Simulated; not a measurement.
# Lu4C4N4, a composed functional: a self-consistent calculation at fixed positions

Program: an electronic-structure code (development build), plane waves with its own PAW datasets. The cell is a known structure type with other elements put in, then strained and with its atoms displaced. It was generated, and needn't be a real material.

## Input

Lengths are in Å, energies in eV and positions fractional. Keys for the starting density, mixing and convergence are left out.

```yaml
crystal:
  lattice:
    - [7.289216, -0.068713, -0.110939]
    - [-0.092003, 10.11893, 0.34575]
    - [-0.063467, 0.147726, 4.272151]
  atoms:
    - { symbol: Lu, position: [0.466684, 0.375138, 0.22916] }
    - { symbol: Lu, position: [0.541686, 0.631507, 0.731332] }
    - { symbol: Lu, position: [0.970682, 0.132547, 0.727681] }
    - { symbol: Lu, position: [0.023495, 0.866474, 0.224196] }
    - { symbol: C, position: [0.275156, 0.174769, 0.24139] }
    - { symbol: C, position: [0.752903, 0.815908, 0.739113] }
    - { symbol: C, position: [0.769159, 0.300239, 0.757211] }
    - { symbol: C, position: [0.241689, 0.690902, 0.243627] }
    - { symbol: "N", position: [0.147326, 0.101649, 0.249275] }
    - { symbol: "N", position: [0.858456, 0.908178, 0.743396] }
    - { symbol: "N", position: [0.624895, 0.406495, 0.726526] }
    - { symbol: "N", position: [0.348078, 0.586043, 0.253956] }
kpoints:
  mp_grid: { grid: [3, 2, 4], shift: [0.0, 0.0, 0.0] }
magnetization:
  spin_polarized: false
scf:
  occupations: { method: cold, width: 0.0295 }
  lower_state_search: "off"
hamiltonian:
  pseudopotentials: { kind: paw }
  xc: { exchange: r2scan, correlation: pbe }
basis:
  ecutwfc: 500
```

## Result

- Free energy: -61509.3223 eV per cell, -5125.7769 eV per atom (its zero depends on the PAW datasets)
- Energy extrapolated to zero smearing: -61509.3224 eV per cell
- Valence electrons: 136
- k-points at the start of the run: 14
- Spin: not polarised

Electrons near each atom are the smooth valence density's integral over a sphere (radii in Å: Lu 1.40, C 1.06, N 1.02). The spheres may overlap, only waves up to 11 Å⁻¹ are summed, and the values aren't ionic charges.

| Atom | Electrons |
|---|---|
| Lu 1 | 22.77 |
| Lu 2 | 22.73 |
| Lu 3 | 22.82 |
| Lu 4 | 22.76 |
| C 5 | 4.50 |
| C 6 | 4.47 |
| C 7 | 3.63 |
| C 8 | 4.03 |
| N 9 | 5.41 |
| N 10 | 5.41 |
| N 11 | 4.90 |
| N 12 | 5.14 |

Long-wave Fourier components of the smooth valence density, as its integral over the cell times exp(-iG·r), in electrons:

| h k l | d, Å | Re | Im |
|---|---|---|---|
| 0 1 0 | 10.100 | -0.67 | 0.36 |
| 1 0 0 | 7.286 | 0.47 | 1.55 |
| 1 -1 0 | 5.957 | 70.0 | 0.00 |
| 1 1 0 | 5.862 | 65.9 | 0.94 |
| 0 2 0 | 5.050 | -8.53 | -0.41 |
| 0 0 1 | 4.263 | 0.07 | 0.21 |
| 1 -2 0 | 4.184 | 0.97 | -0.85 |
| 1 2 0 | 4.118 | -7.04 | -1.45 |
| 0 1 1 | 4.027 | 1.18 | 1.72 |
| 0 1 -1 | 3.835 | -0.31 | -0.29 |
| 1 0 -1 | 3.727 | 38.8 | -3.27 |
| 2 0 0 | 3.643 | 55.7 | 0.76 |
| 1 0 1 | 3.634 | -37.1 | -2.31 |
| 1 -1 -1 | 3.577 | 47.3 | -7.37 |

This state isn't known to be the ground state.
